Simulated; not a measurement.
# CsPd4I, PBE: a self-consistent calculation at fixed positions

Program: an electronic-structure code (development build), plane waves with its own PAW datasets. The cell is a crystal's, with a point defect. It was generated, and needn't be a real material.

## Input

Lengths are in Å, energies in eV and positions fractional. Keys for the starting density, mixing and convergence are left out.

```yaml
crystal:
  lattice:
    - [3.089221, 5.317964, -0.01811]
    - [-3.16658, 5.362627, -0.109404]
    - [0.076286, -0.061517, 5.07989]
  atoms:
    - { symbol: Cs, position: [0.969204, 0.042454, 0.013439] }
    - { symbol: Pd, position: [0.493571, 0.526135, 0.525275] }
    - { symbol: Pd, position: [0.446839, 0.043194, 0.526075] }
    - { symbol: I, position: [0.98458, 0.495426, 0.482288] }
    - { symbol: Pd, position: [0.321465, 0.367024, 0.025992] }
    - { symbol: Pd, position: [0.687696, 0.640838, 0.007116] }
kpoints:
  mp_grid: { grid: [4, 4, 4], shift: [0.0, 0.0, 0.5] }
magnetization:
  spin_polarized: false
scf:
  occupations: { method: fermi_dirac }
  lower_state_search: "off"
hamiltonian:
  pseudopotentials: { kind: paw }
  xc: pbe
basis:
  ecutwfc: 420
```

## Result

- Free energy: -41073.5253 eV per cell, -6845.5876 eV per atom (its zero depends on the PAW datasets)
- Energy extrapolated to zero smearing: -41073.4387 eV per cell
- Valence electrons: 98
- k-points at the start of the run: 32
- Spin: not polarised

Electrons near each atom are the smooth valence density's integral over a sphere (radii in Å: Cs 1.40, Pd 1.40, I 1.40). The spheres may overlap, only waves up to 11 Å⁻¹ are summed, and the values aren't ionic charges.

| Atom | Electrons |
|---|---|
| Cs 1 | 6.69 |
| Pd 2 | 16.99 |
| Pd 3 | 16.97 |
| I 4 | 14.98 |
| Pd 5 | 16.99 |
| Pd 6 | 17.01 |

Long-wave Fourier components of the smooth valence density, as its integral over the cell times exp(-iG·r), in electrons:

| h k l | d, Å | Re | Im |
|---|---|---|---|
| 0 1 0 | 5.429 | -28.9 | -3.19 |
| 1 0 0 | 5.364 | -23.1 | -2.85 |
| 1 1 0 | 5.339 | -21.2 | -4.41 |
| 0 0 1 | 5.077 | -7.58 | -0.29 |
| 0 1 -1 | 3.780 | -0.21 | -1.68 |
| 1 1 -1 | 3.724 | 2.83 | 2.12 |
| 1 0 1 | 3.712 | 6.99 | 0.37 |
| 1 0 -1 | 3.663 | 7.73 | 9.62 |
| 0 1 1 | 3.641 | -2.45 | 3.98 |
| 1 1 1 | 3.636 | 6.06 | 5.99 |
| 1 -1 0 | 3.127 | 17.4 | -3.88 |
| 1 2 0 | 3.112 | 12.9 | 4.66 |
| 2 1 0 | 3.075 | 15.8 | 1.76 |
| 0 2 0 | 2.714 | 27.3 | -9.53 |

This state isn't known to be the ground state.
